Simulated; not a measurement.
# Be2Si2Sb2, r2SCAN: a self-consistent calculation at fixed positions

Program: an electronic-structure code (development build), plane waves with its own PAW datasets. The cell is a known structure type with other elements put in, at an estimated volume. It was generated, and needn't be a real material.

## Input

Lengths are in Å, energies in eV and positions fractional. Keys for the starting density, mixing and convergence are left out.

```yaml
crystal:
  lattice:
    - [4.044829, 0.0, 0.0]
    - [0.0, 4.044829, 0.0]
    - [0.0, 0.0, 6.560198]
  atoms:
    - { symbol: Be, position: [0.25, 0.25, 0.679] }
    - { symbol: Be, position: [0.75, 0.75, 0.321] }
    - { symbol: Si, position: [0.25, 0.25, 0.175] }
    - { symbol: Si, position: [0.75, 0.75, 0.825] }
    - { symbol: Sb, position: [0.75, 0.25, 0.0] }
    - { symbol: Sb, position: [0.25, 0.75, 0.0] }
kpoints:
  mp_grid: { grid: [5, 5, 3], shift: [0.0, 0.0, 0.0] }
magnetization:
  spin_polarized: false
scf:
  occupations: { method: methfessel_paxton, width: 0.043 }
  lower_state_search: "off"
hamiltonian:
  pseudopotentials: { kind: paw }
  xc: r2scan
basis:
  ecutwfc: 500
```

## Result

- Free energy: -14448.2590 eV per cell, -2408.0432 eV per atom (its zero depends on the PAW datasets)
- Energy extrapolated to zero smearing: -14448.2589 eV per cell
- Valence electrons: 42
- k-points at the start of the run: 12
- Spin: not polarised

Electrons near each atom are the smooth valence density's integral over a sphere (radii in Å: Be 1.31, Si 1.40, Sb 1.40). The spheres may overlap, only waves up to 11 Å⁻¹ are summed, and the values aren't ionic charges.

| Atom | Electrons |
|---|---|
| Be 1 | 1.27 |
| Be 2 | 1.27 |
| Si 3 | 4.18 |
| Si 4 | 4.18 |
| Sb 5 | 13.96 |
| Sb 6 | 13.96 |

Long-wave Fourier components of the smooth valence density, as its integral over the cell times exp(-iG·r), in electrons:

| h k l | d, Å | Re | Im |
|---|---|---|---|
| 0 0 1 | 6.560 | 27.7 | 0.00 |
| 0 1 1 | 3.443 | -1.55 | 0.00 |
| 0 1 -1 | 3.443 | 1.55 | 0.00 |
| 1 0 1 | 3.443 | -1.55 | 0.00 |
| 1 0 -1 | 3.443 | 1.55 | 0.00 |
| 0 0 2 | 3.280 | 16.7 | 0.00 |
| 1 1 0 | 2.860 | 14.4 | 0.00 |
| 1 -1 0 | 2.860 | -14.4 | 0.00 |
| 1 1 1 | 2.622 | 15.2 | 0.00 |
| 1 1 -1 | 2.622 | 15.2 | 0.00 |
| 1 -1 1 | 2.622 | -15.2 | 0.00 |
| 1 -1 -1 | 2.622 | -15.2 | 0.00 |
| 0 1 2 | 2.548 | -1.23 | 0.00 |
| 0 1 -2 | 2.548 | 1.23 | 0.00 |

This state isn't known to be the ground state.
